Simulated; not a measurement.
# MoPt, r2SCAN: a self-consistent calculation at fixed positions

Program: an electronic-structure code (development build), plane waves with its own PAW datasets. The system is an isolated atom, molecule or cluster in a periodic box.

## Input

Lengths are in Å, energies in eV and positions fractional. Keys for the starting density, mixing and convergence are left out.

```yaml
crystal:
  lattice:
    - [13.171495, 0.0, 0.0]
    - [0.0, 9.266913, 0.0]
    - [0.0, 0.0, 12.512731]
  atoms:
    - { symbol: Mo, position: [0.196854, 0.338486, 0.821694] }
    - { symbol: Pt, position: [0.303704, 0.303682, 0.986574] }
kpoints:
  mp_grid: { grid: [1, 1, 1], shift: [0.0, 0.0, 0.0] }
magnetization:
  spin_polarized: false
scf:
  occupations: { method: fermi_dirac }
  lower_state_search: "off"
hamiltonian:
  pseudopotentials: { kind: paw }
  xc: r2scan
basis:
  ecutwfc: 500
```

## Result

- Free energy: -17492.9341 eV per cell, -8746.4671 eV per atom (its zero depends on the PAW datasets)
- Energy extrapolated to zero smearing: -17492.7043 eV per cell
- Valence electrons: 32
- k-points at the start of the run: 1
- Spin: not polarised

Electrons near each atom are the smooth valence density's integral over a sphere (radii in Å: Mo 1.40, Pt 1.40). The spheres may overlap, only waves up to 11 Å⁻¹ are summed, and the values aren't ionic charges.

| Atom | Electrons |
|---|---|
| Mo 1 | 12.18 |
| Pt 2 | 16.71 |

Long-wave Fourier components of the smooth valence density, as its integral over the cell times exp(-iG·r), in electrons:

| h k l | d, Å | Re | Im |
|---|---|---|---|
| 1 0 0 | 13.171 | -1.53 | -29.3 |
| 0 0 1 | 12.513 | 23.5 | 13.5 |
| 0 1 0 | 9.267 | -12.4 | -27.0 |
| 1 0 1 | 9.072 | 8.62 | -18.4 |
| 1 0 -1 | 9.072 | -16.0 | -24.6 |
| 1 1 0 | 7.579 | -25.0 | 13.1 |
| 1 -1 0 | 7.579 | 24.5 | 9.58 |
| 0 1 1 | 7.447 | 2.41 | -26.5 |
| 0 1 -1 | 7.447 | -19.2 | -14.0 |
| 2 0 0 | 6.586 | -22.2 | 2.73 |
| 1 1 1 | 6.483 | -21.0 | -0.35 |
| 1 1 -1 | 6.483 | -14.4 | 22.6 |
| 1 -1 1 | 6.483 | 11.2 | 12.5 |
| 1 -1 -1 | 6.483 | 27.5 | -4.05 |

This state isn't known to be the ground state.
